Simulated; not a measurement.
# Pt6Gd2, PBE: a self-consistent calculation at fixed positions

Program: an electronic-structure code (development build), plane waves with its own PAW datasets. The cell is disordered. It was generated, and needn't be a real material.

## Input

Lengths are in Å, energies in eV and positions fractional. Keys for the starting density, mixing and convergence are left out.

```yaml
crystal:
  lattice:
    - [6.402126, 0.471162, -0.533135]
    - [0.668645, 4.865355, -0.076357]
    - [-0.059055, -0.94521, 4.649996]
  atoms:
    - { symbol: Pt, position: [0.499805, 0.492237, 0.082976] }
    - { symbol: Pt, position: [0.92682, 0.472775, 0.128713] }
    - { symbol: Pt, position: [0.286323, 0.242696, 0.282506] }
    - { symbol: Pt, position: [0.141029, 0.488554, 0.741769] }
    - { symbol: Pt, position: [0.145638, 0.967942, 0.648102] }
    - { symbol: Pt, position: [0.051317, 0.905446, 0.125768] }
    - { symbol: Gd, position: [0.744995, 0.242853, 0.49805] }
    - { symbol: Gd, position: [0.565009, 0.919778, 0.862413] }
kpoints:
  mp_grid: { grid: [3, 4, 4], shift: [0.5, 0.5, 0.0] }
magnetization:
  spin_polarized: false
scf:
  occupations: { method: fermi_dirac }
  lower_state_search: "off"
hamiltonian:
  pseudopotentials: { kind: paw }
  xc: pbe
basis:
  ecutwfc: 420
```

## Result

- Free energy: -93788.2124 eV per cell, -11723.5265 eV per atom (its zero depends on the PAW datasets)
- Energy extrapolated to zero smearing: -93787.3921 eV per cell
- Valence electrons: 144
- k-points at the start of the run: 24
- Spin: not polarised

Electrons near each atom are the smooth valence density's integral over a sphere (radii in Å: Pt 1.40, Gd 1.40). The spheres may overlap, only waves up to 11 Å⁻¹ are summed, and the values aren't ionic charges.

| Atom | Electrons |
|---|---|
| Pt 1 | 17.28 |
| Pt 2 | 17.39 |
| Pt 3 | 17.54 |
| Pt 4 | 17.55 |
| Pt 5 | 17.45 |
| Pt 6 | 17.61 |
| Gd 7 | 16.14 |
| Gd 8 | 16.11 |

Long-wave Fourier components of the smooth valence density, as the integral over the cell of the density times exp(-iG·r), in electrons:

| h k l | d, Å | Re | Im |
|---|---|---|---|
| 1 0 0 | 6.285 | 14.8 | -16.7 |
| 0 1 0 | 4.709 | -3.48 | -15.0 |
| 0 0 1 | 4.625 | 15.4 | -5.61 |
| 1 1 0 | 4.171 | 3.38 | -0.52 |
| 1 0 -1 | 3.849 | -9.97 | 3.12 |
| 0 1 -1 | 3.683 | 2.23 | 7.32 |
| 1 0 1 | 3.613 | -2.59 | -0.77 |
| 1 1 -1 | 3.502 | -8.01 | 5.67 |
| 1 -1 0 | 3.464 | -1.02 | -8.71 |
| 2 0 0 | 3.143 | 8.57 | -23.2 |
| 0 1 1 | 3.016 | -23.7 | 28.4 |
| 1 -1 1 | 2.929 | -9.99 | -17.0 |
| 2 1 0 | 2.881 | 8.68 | 6.20 |
| 1 1 1 | 2.807 | -10.2 | -4.70 |

This state isn't known to be the ground state. Spin polarisation was switched off, and a magnetic state may lie much lower.
